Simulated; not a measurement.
# B2Fe2O6, a composed functional: a self-consistent calculation at fixed positions

Program: an electronic-structure code (development build), plane waves with its own PAW datasets. The cell is strained, with displaced atoms. It was generated, and needn't be a real material.

## Input

Lengths are in Å, energies in eV and positions fractional. Keys for the starting density, mixing and convergence are left out.

```yaml
crystal:
  lattice:
    - [2.269843, 3.952169, 0.02502]
    - [-2.323093, 3.982913, -0.014236]
    - [0.058746, -2.638525, 4.762384]
  atoms:
    - { symbol: B, position: [0.257268, 0.263507, 0.76358] }
    - { symbol: B, position: [0.74637, 0.756031, 0.230483] }
    - { symbol: Fe, position: [0.98516, 0.033799, 0.990813] }
    - { symbol: Fe, position: [0.506382, 0.497739, 0.480057] }
    - { symbol: O, position: [0.55127, 0.93801, 0.741701] }
    - { symbol: O, position: [0.243043, 0.522002, 0.724878] }
    - { symbol: O, position: [0.939327, 0.277503, 0.739153] }
    - { symbol: O, position: [0.440719, 0.056708, 0.242026] }
    - { symbol: O, position: [0.763941, 0.446596, 0.254542] }
    - { symbol: O, position: [0.054998, 0.765709, 0.255111] }
kpoints:
  mp_grid: { grid: [5, 5, 4], shift: [0.5, 0.0, 0.5] }
magnetization:
  spin_polarized: false
scf:
  occupations: { method: fermi_dirac }
  lower_state_search: "off"
hamiltonian:
  pseudopotentials: { kind: paw }
  xc:
    exchange: { pbe: { weight: 1.0, kappa: 0.566, mu: 0.1152 } }
    correlation: { pbe: { weight: 1.0, beta: 0.0735 } }
basis:
  ecutwfc: 420
```

## Result

- Free energy: -12528.3713 eV per cell, -1252.8371 eV per atom (its zero depends on the PAW datasets)
- Energy extrapolated to zero smearing: -12528.2202 eV per cell
- Valence electrons: 74
- k-points at the start of the run: 50
- Spin: not polarised

Electrons near each atom are the smooth valence density's integral over a sphere (radii in Å: B 1.15, Fe 1.40, O 0.95). The spheres may overlap, only waves up to 11 Å⁻¹ are summed, and the values aren't ionic charges.

| Atom | Electrons |
|---|---|
| B 1 | 5.69 |
| B 2 | 4.94 |
| Fe 3 | 16.02 |
| Fe 4 | 16.31 |
| O 5 | 5.77 |
| O 6 | 5.90 |
| O 7 | 5.83 |
| O 8 | 5.81 |
| O 9 | 5.80 |
| O 10 | 5.80 |

Long-wave Fourier components of the smooth valence density, as its integral over the cell times exp(-iG·r), in electrons:

| h k l | d, Å | Re | Im |
|---|---|---|---|
| 0 0 1 | 4.765 | -1.07 | -0.92 |
| 0 1 0 | 3.837 | -1.08 | -3.62 |
| 1 0 0 | 3.825 | 0.48 | 1.55 |
| 1 1 -1 | 3.820 | -0.30 | 1.14 |
| 0 1 -1 | 3.509 | 18.1 | -2.86 |
| 1 1 0 | 3.473 | 16.4 | -2.15 |
| 1 0 -1 | 3.435 | 17.8 | -0.70 |
| 1 0 1 | 2.672 | 24.8 | 2.54 |
| 1 1 -2 | 2.652 | 25.6 | -5.64 |
| 0 1 1 | 2.647 | 26.5 | -1.62 |
| 0 0 2 | 2.383 | -4.31 | 1.53 |
| 0 1 -2 | 2.341 | 0.43 | -0.59 |
| 1 1 1 | 2.323 | -0.42 | -3.22 |
| 1 2 -1 | 2.305 | 8.85 | -5.44 |

This state isn't known to be the ground state.
